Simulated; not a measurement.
# Sc10Sb4Fe2, r2SCAN: a self-consistent calculation at fixed positions

Program: an electronic-structure code (development build), plane waves with its own PAW datasets. The cell is a known structure type with other elements put in, then strained and with its atoms displaced. It was generated, and needn't be a real material.

## Input

Lengths are in Å, energies in eV and positions fractional. Keys for the starting density, mixing and convergence are left out.

```yaml
crystal:
  lattice:
    - [0.093148, -0.021111, 5.608472]
    - [5.531442, -5.577579, 2.918672]
    - [5.515455, 5.65474, -2.732088]
  atoms:
    - { symbol: Sc, position: [0.777462, 0.503841, 0.512539] }
    - { symbol: Sc, position: [0.248143, 0.516422, 0.511663] }
    - { symbol: Sb, position: [0.631384, 0.50999, 0.844142] }
    - { symbol: Sb, position: [0.152287, 0.167008, 0.493834] }
    - { symbol: Sb, position: [0.339728, 0.525765, 0.192813] }
    - { symbol: Sb, position: [0.834604, 0.841932, 0.509343] }
    - { symbol: Sc, position: [0.189188, 0.866506, 0.281076] }
    - { symbol: Sc, position: [0.060523, 0.716093, 0.836009] }
    - { symbol: Sc, position: [0.791765, 0.16368, 0.704958] }
    - { symbol: Sc, position: [0.945836, 0.28962, 0.154677] }
    - { symbol: Sc, position: [0.276072, 0.302226, 0.884544] }
    - { symbol: Sc, position: [0.449671, 0.843847, 0.727208] }
    - { symbol: Sc, position: [0.714468, 0.713324, 0.154718] }
    - { symbol: Sc, position: [0.539087, 0.140605, 0.274139] }
    - { symbol: Fe, position: [0.227459, 0.008229, 0.985025] }
    - { symbol: Fe, position: [0.719506, 0.00566, 0.987158] }
kpoints:
  mp_grid: { grid: [4, 3, 3], shift: [0.5, 0.0, 0.5] }
magnetization:
  spin_polarized: false
scf:
  occupations: { method: fermi_dirac }
  lower_state_search: "off"
hamiltonian:
  pseudopotentials: { kind: paw }
  xc: r2scan
basis:
  ecutwfc: 500
```

## Result

- Free energy: -56381.4460 eV per cell, -3523.8404 eV per atom (its zero depends on the PAW datasets)
- Energy extrapolated to zero smearing: -56381.1157 eV per cell
- Valence electrons: 202
- k-points at the start of the run: 18
- Spin: not polarised

Electrons near each atom are the smooth valence density's integral over a sphere (radii in Å: Sc 1.40, Sb 1.40, Fe 1.40). The spheres may overlap, only waves up to 11 Å⁻¹ are summed, and the values aren't ionic charges.

| Atom | Electrons |
|---|---|
| Sc 1 | 9.65 |
| Sc 2 | 9.67 |
| Sb 3 | 13.37 |
| Sb 4 | 13.32 |
| Sb 5 | 13.34 |
| Sb 6 | 13.37 |
| Sc 7 | 9.51 |
| Sc 8 | 9.53 |
| Sc 9 | 9.45 |
| Sc 10 | 9.47 |
| Sc 11 | 9.45 |
| Sc 12 | 9.54 |
| Sc 13 | 9.46 |
| Sc 14 | 9.46 |
| Fe 15 | 15.52 |
| Fe 16 | 15.47 |

Long-wave Fourier components of the smooth valence density, as its integral over the cell times exp(-iG·r), in electrons:

| h k l | d, Å | Re | Im |
|---|---|---|---|
| 0 0 1 | 7.922 | 11.7 | 1.50 |
| 0 1 0 | 7.812 | 11.3 | 2.44 |
| 0 1 -1 | 5.605 | 14.9 | -2.22 |
| 0 1 1 | 5.521 | 10.9 | -1.56 |
| 1 1 0 | 5.068 | 0.56 | -1.37 |
| 1 1 -1 | 5.030 | -0.29 | -3.69 |
| 1 0 0 | 4.998 | 1.09 | -1.75 |
| 1 0 -1 | 4.932 | -3.29 | -0.88 |
| 0 0 2 | 3.961 | 13.8 | 3.72 |
| 0 2 0 | 3.906 | 17.0 | -6.34 |
| 1 1 1 | 3.774 | 10.2 | 0.06 |
| 1 2 0 | 3.763 | -20.7 | 1.71 |
| 1 2 -1 | 3.760 | 7.74 | 1.52 |
| 1 0 1 | 3.758 | -22.5 | -1.84 |

This state isn't known to be the ground state.
